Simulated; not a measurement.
# W, a composed functional: a self-consistent calculation at fixed positions

Program: an electronic-structure code (development build), plane waves with its own PAW datasets. The cell matches entry 9006492 of the Crystallography Open Database, at 0.988 times its volume per atom.

## Input

Lengths are in Å, energies in eV and positions fractional. Keys for the starting density, mixing and convergence are left out.

```yaml
crystal:
  lattice:
    - [-1.58444188, 1.58444188, 1.58444188]
    - [1.58444188, -1.58444188, 1.58444188]
    - [1.58444188, 1.58444188, -1.58444188]
  atoms:
    - { symbol: W, position: [0.0, 0.0, 0.0] }
kpoints:
  mp_grid: { grid: [8, 8, 8], shift: [0.0, 0.0, 0.0] }
magnetization:
  spin_polarized: false
scf:
  occupations: { method: fermi_dirac }
  lower_state_search: "off"
hamiltonian:
  pseudopotentials: { kind: paw }
  xc: { exchange: r2scan, correlation: pbe }
basis:
  ecutwfc: 500
```

## Result

- Free energy: -10395.1609 eV per cell, -10395.1609 eV per atom (its zero depends on the PAW datasets)
- Energy extrapolated to zero smearing: -10395.1583 eV per cell
- Valence electrons: 14
- k-points at the start of the run: 29
- Spin: not polarised

Electrons near each atom are the smooth valence density's integral over a sphere (radii in Å: W 1.40). The spheres may overlap, only waves up to 11 Å⁻¹ are summed, and the values aren't ionic charges.

| Atom | Electrons |
|---|---|
| W 1 | 12.65 |

Long-wave Fourier components of the smooth valence density, as its integral over the cell times exp(-iG·r), in electrons:

| h k l | d, Å | Re | Im |
|---|---|---|---|
| 1 0 0 | 2.241 | 4.79 | 0.00 |
| 0 0 1 | 2.241 | 4.79 | 0.00 |
| 0 1 0 | 2.241 | 4.79 | 0.00 |
| 0 1 -1 | 2.241 | 4.79 | 0.00 |
| 1 0 -1 | 2.241 | 4.79 | 0.00 |
| 1 -1 0 | 2.241 | 4.79 | 0.00 |
| 1 1 -1 | 1.584 | 2.14 | 0.00 |
| 1 -1 1 | 1.584 | 2.14 | 0.00 |
| 1 -1 -1 | 1.584 | 2.14 | 0.00 |
| 0 1 1 | 1.294 | 1.03 | 0.00 |
| 0 1 -2 | 1.294 | 1.03 | 0.00 |
| 0 2 -1 | 1.294 | 1.03 | 0.00 |
| 1 0 1 | 1.294 | 1.03 | 0.00 |
| 1 0 -2 | 1.294 | 1.03 | 0.00 |

This state isn't known to be the ground state.
